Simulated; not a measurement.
# IrB3La, PBE: a self-consistent calculation at fixed positions

Program: an electronic-structure code (development build), plane waves with its own PAW datasets. The cell is a known structure type with other elements put in, then strained and with its atoms displaced. It was generated, and needn't be a real material.

## Input

Lengths are in Å, energies in eV and positions fractional. Keys for the starting density, mixing and convergence are left out.

```yaml
crystal:
  lattice:
    - [-0.008185, 3.840433, -0.004507]
    - [3.9091, -0.008185, 0.033162]
    - [1.912362, 1.921301, -4.453784]
  atoms:
    - { symbol: Ir, position: [0.977517, 0.980378, 0.020966] }
    - { symbol: B, position: [0.741424, 0.759895, 0.504629] }
    - { symbol: B, position: [0.64114, 0.11202, 0.767094] }
    - { symbol: B, position: [0.103052, 0.611772, 0.805685] }
    - { symbol: La, position: [0.365464, 0.301068, 0.307718] }
kpoints:
  mp_grid: { grid: [5, 5, 4], shift: [0.5, 0.0, 0.5] }
magnetization:
  spin_polarized: false
scf:
  occupations: { method: fermi_dirac }
  lower_state_search: "off"
hamiltonian:
  pseudopotentials: { kind: paw }
  xc: pbe
basis:
  ecutwfc: 420
```

## Result

- Free energy: -18652.4541 eV per cell, -3730.4908 eV per atom (its zero depends on the PAW datasets)
- Energy extrapolated to zero smearing: -18652.4097 eV per cell
- Valence electrons: 37
- k-points at the start of the run: 50
- Spin: not polarised

Electrons near each atom are the smooth valence density's integral over a sphere (radii in Å: Ir 1.40, B 1.15, La 1.40). The spheres may overlap, only waves up to 11 Å⁻¹ are summed, and the values aren't ionic charges.

| Atom | Electrons |
|---|---|
| Ir 1 | 16.45 |
| B 2 | 2.63 |
| B 3 | 2.66 |
| B 4 | 2.70 |
| La 5 | 8.44 |

Long-wave Fourier components of the smooth valence density, as its integral over the cell times exp(-iG·r), in electrons:

| h k l | d, Å | Re | Im |
|---|---|---|---|
| 0 0 1 | 4.468 | 9.47 | -4.01 |
| 0 1 0 | 3.604 | 10.0 | -1.93 |
| 0 1 1 | 3.559 | 7.04 | 1.87 |
| 1 0 1 | 3.531 | 9.14 | 3.05 |
| 1 0 0 | 3.525 | 8.10 | -0.28 |
| 1 -1 0 | 2.745 | 11.0 | -0.88 |
| 1 1 1 | 2.734 | 11.1 | 2.03 |
| 0 1 -1 | 2.389 | 9.53 | 1.24 |
| 1 0 2 | 2.356 | 9.90 | 0.32 |
| 1 -1 1 | 2.353 | 4.48 | -4.14 |
| 1 0 -1 | 2.351 | 9.70 | 0.17 |
| 0 1 2 | 2.350 | 9.06 | 0.82 |
| 1 1 0 | 2.342 | 4.99 | 5.54 |
| 1 -1 -1 | 2.325 | 6.26 | 4.72 |

This state isn't known to be the ground state.
